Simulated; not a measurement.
# C2Hg2O2As2, PBE: a self-consistent calculation at fixed positions

Program: an electronic-structure code (development build), plane waves with its own PAW datasets. The cell is a known structure type with other elements put in, at an estimated volume. It was generated, and needn't be a real material.

## Input

Lengths are in Å, energies in eV and positions fractional. Keys for the starting density, mixing and convergence are left out.

```yaml
crystal:
  lattice:
    - [3.840852, 0.0, 0.0]
    - [0.0, 3.840852, 0.0]
    - [0.0, 0.0, 8.284096]
  atoms:
    - { symbol: C, position: [0.25, 0.25, 0.1399] }
    - { symbol: C, position: [0.75, 0.75, 0.8601] }
    - { symbol: Hg, position: [0.75, 0.25, 0.5] }
    - { symbol: Hg, position: [0.25, 0.75, 0.5] }
    - { symbol: O, position: [0.75, 0.25, 0.0] }
    - { symbol: O, position: [0.25, 0.75, 0.0] }
    - { symbol: As, position: [0.25, 0.25, 0.6565] }
    - { symbol: As, position: [0.75, 0.75, 0.3435] }
kpoints:
  mp_grid: { grid: [5, 5, 2], shift: [0.5, 0.5, 0.0] }
magnetization:
  spin_polarized: false
scf:
  occupations: { method: fermi_dirac }
  lower_state_search: "off"
hamiltonian:
  pseudopotentials: { kind: paw }
  xc: pbe
basis:
  ecutwfc: 420
```

## Result

- Free energy: -38949.0983 eV per cell, -4868.6373 eV per atom (its zero depends on the PAW datasets)
- Energy extrapolated to zero smearing: -38949.0489 eV per cell
- Valence electrons: 90
- k-points at the start of the run: 12
- Spin: not polarised

Electrons near each atom are the smooth valence density's integral over a sphere (radii in Å: C 1.06, Hg 1.40, O 0.95, As 1.40). The spheres may overlap, only waves up to 11 Å⁻¹ are summed, and the values aren't ionic charges.

| Atom | Electrons |
|---|---|
| C 1 | 2.83 |
| C 2 | 2.83 |
| Hg 3 | 19.53 |
| Hg 4 | 19.53 |
| O 5 | 5.22 |
| O 6 | 5.22 |
| As 7 | 14.83 |
| As 8 | 14.83 |

Long-wave Fourier components of the smooth valence density, as its integral over the cell times exp(-iG·r), in electrons:

| h k l | d, Å | Re | Im |
|---|---|---|---|
| 0 0 1 | 8.284 | -36.5 | 0.00 |
| 0 0 2 | 4.142 | 30.5 | 0.00 |
| 0 1 1 | 3.485 | 14.5 | 0.00 |
| 0 1 -1 | 3.485 | -14.5 | 0.00 |
| 1 0 1 | 3.485 | 14.5 | 0.00 |
| 1 0 -1 | 3.485 | -14.5 | 0.00 |
| 0 1 2 | 2.816 | -21.4 | 0.00 |
| 0 1 -2 | 2.816 | 21.4 | 0.00 |
| 1 0 2 | 2.816 | -21.4 | 0.00 |
| 1 0 -2 | 2.816 | 21.4 | 0.00 |
| 0 0 3 | 2.761 | 0.33 | 0.00 |
| 1 1 0 | 2.716 | 8.45 | 0.00 |
| 1 -1 0 | 2.716 | -8.45 | 0.00 |
| 1 1 1 | 2.581 | -5.94 | 0.00 |

This state isn't known to be the ground state.
